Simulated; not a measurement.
# B4Ir4Ca2, PBE: a self-consistent calculation at fixed positions

Program: an electronic-structure code (development build), plane waves with its own PAW datasets. The cell is strained, with displaced atoms. It was generated, and needn't be a real material.

## Input

Lengths are in Å, energies in eV and positions fractional. Keys for the starting density, mixing and convergence are left out.

```yaml
crystal:
  lattice:
    - [-0.074612, 4.797245, 2.823815]
    - [-0.038657, -4.87646, 2.948589]
    - [5.658758, 0.018775, -2.989574]
  atoms:
    - { symbol: B, position: [0.329074, 0.671702, 0.998631] }
    - { symbol: B, position: [0.696997, 0.303725, 0.996296] }
    - { symbol: B, position: [0.383122, 0.563613, 0.5042] }
    - { symbol: B, position: [0.063284, 0.927525, 0.518129] }
    - { symbol: Ir, position: [0.381283, 0.367198, 0.750618] }
    - { symbol: Ir, position: [0.656521, 0.638553, 0.258976] }
    - { symbol: Ir, position: [0.378595, 0.851585, 0.766785] }
    - { symbol: Ir, position: [0.118642, 0.564601, 0.217111] }
    - { symbol: Ca, position: [0.969648, 0.007215, 0.9959] }
    - { symbol: Ca, position: [0.77493, 0.278217, 0.475387] }
kpoints:
  mp_grid: { grid: [4, 4, 3], shift: [0.0, 0.5, 0.5] }
magnetization:
  spin_polarized: false
scf:
  occupations: { method: fermi_dirac }
  lower_state_search: "off"
hamiltonian:
  pseudopotentials: { kind: paw }
  xc: pbe
basis:
  ecutwfc: 420
```

## Result

- Free energy: -52003.3494 eV per cell, -5200.3349 eV per atom (its zero depends on the PAW datasets)
- Energy extrapolated to zero smearing: -52003.3151 eV per cell
- Valence electrons: 100
- k-points at the start of the run: 24
- Spin: not polarised

Electrons near each atom are the smooth valence density's integral over a sphere (radii in Å: B 1.15, Ir 1.40, Ca 1.40). The spheres may overlap, only waves up to 11 Å⁻¹ are summed, and the values aren't ionic charges.

| Atom | Electrons |
|---|---|
| B 1 | 3.15 |
| B 2 | 3.18 |
| B 3 | 3.10 |
| B 4 | 3.04 |
| Ir 5 | 16.24 |
| Ir 6 | 16.22 |
| Ir 7 | 16.39 |
| Ir 8 | 16.46 |
| Ca 9 | 8.55 |
| Ca 10 | 8.47 |

Long-wave Fourier components of the smooth valence density, as the integral over the cell of the density times exp(-iG·r), in electrons:

| h k l | d, Å | Re | Im |
|---|---|---|---|
| 0 0 1 | 5.599 | 3.85 | -0.40 |
| 1 -1 0 | 4.835 | 0.12 | 6.64 |
| 0 1 -1 | 4.626 | -7.56 | -13.6 |
| 1 0 -1 | 4.548 | -16.2 | 14.5 |
| 0 1 0 | 4.527 | -17.5 | 10.2 |
| 1 0 0 | 4.427 | -9.70 | -9.38 |
| 1 -1 -1 | 3.675 | 2.55 | 2.27 |
| 1 -1 1 | 3.645 | 5.82 | 3.54 |
| 0 1 -2 | 3.036 | 18.4 | -20.2 |
| 1 0 -2 | 3.022 | 22.9 | 21.4 |
| 0 1 1 | 2.953 | 14.4 | 19.8 |
| 1 0 1 | 2.917 | 20.1 | -21.0 |
| 1 1 -1 | 2.884 | 0.95 | -3.82 |
| 0 0 2 | 2.799 | -20.6 | 0.95 |

This state isn't known to be the ground state.
